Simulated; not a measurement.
# K4W3, PBE with spin-orbit coupling: a self-consistent calculation at fixed positions

Program: an electronic-structure code (development build), plane waves with its own PAW datasets. The cell is a known structure type with other elements put in, at an estimated volume. It was generated, and needn't be a real material.

## Input

Lengths are in Å, energies in eV and positions fractional. Keys for the starting density, mixing and convergence are left out.

```yaml
crystal:
  lattice:
    - [5.663544, 0.0, 0.0]
    - [0.0, 5.663544, 0.0]
    - [0.0, 0.0, 5.663544]
  atoms:
    - { symbol: K, position: [0.5, 0.5, 0.5] }
    - { symbol: K, position: [0.5, 0.0, 0.0] }
    - { symbol: K, position: [0.0, 0.5, 0.0] }
    - { symbol: K, position: [0.0, 0.0, 0.5] }
    - { symbol: W, position: [0.5, 0.5, 0.0] }
    - { symbol: W, position: [0.0, 0.5, 0.5] }
    - { symbol: W, position: [0.5, 0.0, 0.5] }
kpoints:
  mp_grid: { grid: [3, 3, 3], shift: [0.5, 0.5, 0.5] }
magnetization:
  noncollinear: true
  spin_orbit: true
scf:
  occupations: { method: methfessel_paxton, width: 0.01 }
hamiltonian:
  pseudopotentials: { kind: paw_fr }
  xc: pbe
basis:
  ecutwfc: 420
```

## Result

- Free energy: -37353.7328 eV per cell, -5336.2475 eV per atom (its zero depends on the PAW datasets)
- Energy extrapolated to zero smearing: -37353.7327 eV per cell
- Valence electrons: 78
- k-points at the start of the run: 4
- Spin: spinor wavefunctions, with every site's spin moment under 0.01 μB

Electrons near each atom are the smooth valence density's integral over a sphere (radii in Å: K 1.40, W 1.40). The spheres may overlap, only waves up to 11 Å⁻¹ are summed, and the values aren't ionic charges.

| Atom | Electrons |
|---|---|
| K 1 | 8.31 |
| K 2 | 8.16 |
| K 3 | 8.16 |
| K 4 | 8.16 |
| W 5 | 12.16 |
| W 6 | 12.16 |
| W 7 | 12.16 |

Long-wave Fourier components of the smooth valence density, as its integral over the cell times exp(-iG·r), in electrons:

| h k l | d, Å | Re | Im |
|---|---|---|---|
| 0 0 1 | 5.663 | -11.6 | 0.00 |
| 0 1 0 | 5.663 | -11.6 | 0.00 |
| 1 0 0 | 5.663 | -11.6 | 0.00 |
| 0 1 1 | 4.005 | -9.64 | 0.00 |
| 0 1 -1 | 4.005 | -9.64 | 0.00 |
| 1 0 1 | 4.005 | -9.64 | 0.00 |
| 1 0 -1 | 4.005 | -9.64 | 0.00 |
| 1 1 0 | 4.005 | -9.64 | 0.00 |
| 1 -1 0 | 4.005 | -9.64 | 0.00 |
| 1 1 1 | 3.270 | 2.32 | 0.00 |
| 1 1 -1 | 3.270 | 2.32 | 0.00 |
| 1 -1 1 | 3.270 | 2.32 | 0.00 |
| 1 -1 -1 | 3.270 | 2.32 | 0.00 |
| 0 0 2 | 2.832 | 39.2 | 0.00 |

A later search on this cell and these settings reached a state 118 meV per atom lower, so the state above isn't the ground state.
